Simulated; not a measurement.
# SiSrP2O8, a composed functional: a self-consistent calculation at fixed positions

Program: an electronic-structure code (development build), plane waves with its own PAW datasets. The cell is a known structure type with other elements put in, then strained and with its atoms displaced. It was generated, and needn't be a real material.

## Input

Lengths are in Å, energies in eV and positions fractional. Keys for the starting density, mixing and convergence are left out.

```yaml
crystal:
  lattice:
    - [3.954355, 2.609272, 0.039185]
    - [3.926534, -2.566109, 0.115424]
    - [0.377956, 0.113152, -7.422877]
  atoms:
    - { symbol: Si, position: [0.004856, 0.023748, 0.002537] }
    - { symbol: Sr, position: [0.977463, 0.053465, 0.509659] }
    - { symbol: P, position: [0.363839, 0.378901, 0.786826] }
    - { symbol: P, position: [0.67315, 0.617238, 0.217873] }
    - { symbol: O, position: [0.248899, 0.198679, 0.919322] }
    - { symbol: O, position: [0.800134, 0.729899, 0.047167] }
    - { symbol: O, position: [0.306761, 0.315977, 0.60685] }
    - { symbol: O, position: [0.731939, 0.664081, 0.413073] }
    - { symbol: O, position: [0.70658, 0.242217, 0.812354] }
    - { symbol: O, position: [0.777784, 0.259517, 0.199467] }
    - { symbol: O, position: [0.299849, 0.775604, 0.183776] }
    - { symbol: O, position: [0.239571, 0.724607, 0.803825] }
kpoints:
  mp_grid: { grid: [4, 4, 3], shift: [0.5, 0.0, 0.5] }
magnetization:
  spin_polarized: false
scf:
  occupations: { method: gaussian, width: 0.0505 }
  lower_state_search: "off"
hamiltonian:
  pseudopotentials: { kind: paw }
  xc:
    exchange: { pbe: { weight: 1.0, kappa: 1.104, mu: 0.183 } }
    correlation: { pbe: { weight: 1.0, beta: 0.0573 } }
basis:
  ecutwfc: 420
```

## Result

- Free energy: -10197.7163 eV per cell, -849.8097 eV per atom (its zero depends on the PAW datasets)
- Energy extrapolated to zero smearing: -10197.7163 eV per cell
- Valence electrons: 72
- k-points at the start of the run: 24
- Spin: not polarised

Electrons near each atom are the smooth valence density's integral over a sphere (radii in Å: Si 1.40, Sr 1.40, P 1.39, O 0.95). The spheres may overlap, only waves up to 11 Å⁻¹ are summed, and the values aren't ionic charges.

| Atom | Electrons |
|---|---|
| Si 1 | 4.35 |
| Sr 2 | 8.00 |
| P 3 | 10.94 |
| P 4 | 9.13 |
| O 5 | 6.03 |
| O 6 | 5.86 |
| O 7 | 6.02 |
| O 8 | 5.87 |
| O 9 | 5.96 |
| O 10 | 5.93 |
| O 11 | 5.80 |
| O 12 | 5.96 |

Long-wave Fourier components of the smooth valence density, as its integral over the cell times exp(-iG·r), in electrons:

| h k l | d, Å | Re | Im |
|---|---|---|---|
| 0 0 1 | 7.426 | 5.66 | 2.22 |
| 1 0 0 | 4.344 | 2.57 | 1.11 |
| 0 1 0 | 4.305 | -0.01 | -2.62 |
| 1 1 0 | 3.939 | 8.31 | -2.33 |
| 1 0 1 | 3.820 | 11.4 | -3.23 |
| 0 1 -1 | 3.738 | -11.9 | 1.99 |
| 0 0 2 | 3.713 | -1.57 | 0.39 |
| 0 1 1 | 3.712 | 11.7 | 2.77 |
| 1 0 -1 | 3.682 | -15.6 | 0.26 |
| 1 1 1 | 3.526 | -12.4 | -0.10 |
| 1 1 -1 | 3.436 | 11.6 | -0.06 |
| 1 0 2 | 2.883 | 6.17 | 1.94 |
| 0 1 -2 | 2.823 | 5.28 | 0.99 |
| 0 1 2 | 2.801 | 5.43 | 1.00 |

This state isn't known to be the ground state.
